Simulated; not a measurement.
# KCrF6Cs2, PBE0: a self-consistent calculation at fixed positions

Program: an electronic-structure code (development build), plane waves with its own PAW datasets. The cell matches entry 1532263 of the Crystallography Open Database, at 1.000 times its volume per atom.

## Input

Lengths are in Å, energies in eV and positions fractional. Keys for the starting density, mixing and convergence are left out.

```yaml
crystal:
  lattice:
    - [0.0, 4.50253, 4.50253]
    - [4.50253, 0.0, 4.50253]
    - [4.50253, 4.50253, 0.0]
  atoms:
    - { symbol: K, position: [0.5, 0.5, 0.5] }
    - { symbol: Cr, position: [0.0, 0.0, 0.0] }
    - { symbol: F, position: [0.785, 0.215, 0.215] }
    - { symbol: F, position: [0.215, 0.785, 0.215] }
    - { symbol: F, position: [0.215, 0.785, 0.785] }
    - { symbol: F, position: [0.785, 0.215, 0.785] }
    - { symbol: F, position: [0.215, 0.215, 0.785] }
    - { symbol: F, position: [0.785, 0.785, 0.215] }
    - { symbol: Cs, position: [0.25, 0.25, 0.25] }
    - { symbol: Cs, position: [0.75, 0.75, 0.75] }
kpoints:
  mp_grid: { grid: [2, 2, 2], shift: [0, 0, 0] }
magnetization:
  spin_polarized: false
scf:
  occupations: { method: fermi_dirac }
hamiltonian:
  pseudopotentials: { kind: paw }
  xc: pbe0
basis:
  ecutwfc: 420
```

## Result

The hybrid ran on the mesh above. Its free energy and density were then corrected to a 4×4×4 mesh, by adding the change that a PBE run showed between the two meshes.

- Free energy: -21122.4466 eV per cell, -2112.2447 eV per atom (its zero depends on the PAW datasets)
- Valence electrons: 83
- k-points at the start of the run: 3
- Spin: not polarised

Electrons near each atom are the smooth valence density's integral over a sphere (radii in Å: K 1.40, Cr 1.40, F 0.96, Cs 1.40). The spheres may overlap, only waves up to 11 Å⁻¹ are summed, and the values aren't ionic charges.

| Atom | Electrons |
|---|---|
| K 1 | 7.90 |
| Cr 2 | 14.08 |
| F 3 | 6.75 |
| F 4 | 6.75 |
| F 5 | 6.75 |
| F 6 | 6.75 |
| F 7 | 6.75 |
| F 8 | 6.75 |
| Cs 9 | 6.70 |
| Cs 10 | 6.70 |

Long-wave Fourier components of the smooth valence density, as its integral over the cell times exp(-iG·r), in electrons:

| h k l | d, Å | Re | Im |
|---|---|---|---|
| 0 0 1 | 5.199 | 13.2 | 0.00 |
| 0 1 0 | 5.199 | 13.2 | 0.00 |
| 1 0 0 | 5.199 | 13.2 | 0.00 |
| 1 1 1 | 5.199 | 13.2 | 0.00 |
| 0 1 1 | 4.503 | 21.3 | 0.00 |
| 1 0 1 | 4.503 | 21.3 | 0.00 |
| 1 1 0 | 4.503 | 21.3 | 0.00 |
| 0 1 -1 | 3.184 | 12.3 | 0.00 |
| 1 0 -1 | 3.184 | 12.3 | 0.00 |
| 1 1 2 | 3.184 | 12.3 | 0.00 |
| 1 -1 0 | 3.184 | 12.3 | 0.00 |
| 1 2 1 | 3.184 | 12.3 | 0.00 |
| 2 1 1 | 3.184 | 12.3 | 0.00 |
| 1 1 -1 | 2.715 | 2.12 | 0.00 |

This state isn't known to be the ground state.
